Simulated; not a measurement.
# Fe2Ge2Er, r2SCAN +U: a self-consistent calculation at fixed positions

Program: an electronic-structure code (development build), plane waves with its own PAW datasets. The cell matches entry 1539809 of the Crystallography Open Database, at 0.983 times its volume per atom.

## Input

Lengths are in Å, energies in eV and positions fractional. Keys for the starting density, mixing and convergence are left out.

```yaml
crystal:
  lattice:
    - [-1.95470791, 1.95470791, 5.178584]
    - [1.95470791, -1.95470791, 5.178584]
    - [1.95470791, 1.95470791, -5.178584]
  atoms:
    - { symbol: Fe, position: [0.75, 0.25, 0.5], spin: 4.0 }
    - { symbol: Fe, position: [0.25, 0.75, 0.5], spin: 4.0 }
    - { symbol: Ge, position: [0.375, 0.375, 0.0] }
    - { symbol: Ge, position: [0.625, 0.625, 0.0] }
    - { symbol: Er, position: [0.0, 0.0, 0.0], spin: 3.0 }
kpoints:
  mp_grid: { grid: [5, 5, 6], shift: [0.5, 0.5, 0.5] }
magnetization:
  spin_polarized: true
scf:
  occupations: { method: fermi_dirac, width: 0.1085 }
  lower_state_search: full
hamiltonian:
  pseudopotentials: { kind: paw }
  xc: r2scan
  hubbard:
    projectors: all-electron-ortho-atomic
    sites:
      - { species: Er, l: f, u: 6.22, j: 0.88 }
      - { species: Fe, l: d, u: 3.26, j: 0.8 }
basis:
  ecutwfc: 500
```

## Result

- Free energy: -29677.5422 eV per cell, -5935.5084 eV per atom (its zero depends on the PAW datasets)
- Energy extrapolated to zero smearing: -29677.5167 eV per cell
- Valence electrons: 82
- k-points at the start of the run: 75 (the crystal's symmetry wasn't imposed)
- Spin: collinear
- Total spin moment of the cell: about 3.0 μB

Electrons near each atom are the smooth valence density's integral over a sphere (radii in Å: Fe 1.40, Ge 1.40, Er 1.40). The spheres may overlap, only waves up to 11 Å⁻¹ are summed, and the values aren't ionic charges. The spin moments are the program's own, from other spheres that don't overlap.

| Atom | Electrons | Spin moment, μB |
|---|---|---|
| Fe 1 | 15.94 | 2.44 |
| Fe 2 | 15.94 | -2.48 |
| Ge 3 | 13.60 | 0.00 |
| Ge 4 | 13.59 | -0.02 |
| Er 5 | 19.83 | 3.06 |

Long-wave Fourier components of the smooth valence density, as its integral over the cell times exp(-iG·r), in electrons:

| h k l | d, Å | Re | Im |
|---|---|---|---|
| 1 1 -1 | 5.179 | -9.73 | -0.01 |
| 1 0 -1 | 3.658 | 0.93 | 0.02 |
| 0 1 0 | 3.658 | 0.92 | -0.03 |
| 0 1 -1 | 3.658 | 0.86 | 0.00 |
| 1 0 0 | 3.658 | 0.86 | 0.00 |
| 0 0 1 | 2.764 | 10.2 | -0.04 |
| 1 -1 0 | 2.764 | 10.2 | 0.04 |
| 2 2 -2 | 2.589 | 15.9 | 0.00 |
| 1 2 -2 | 2.588 | 25.5 | 0.00 |
| 1 2 -1 | 2.588 | 25.4 | 0.04 |
| 2 1 -2 | 2.588 | 25.4 | -0.04 |
| 2 1 -1 | 2.588 | 25.5 | 0.00 |
| 1 1 -2 | 2.439 | 32.2 | -0.02 |
| 2 0 -1 | 2.439 | 32.2 | -0.02 |

This state isn't known to be the ground state. An open f shell has many self-consistent states, and a run often ends in a higher one.
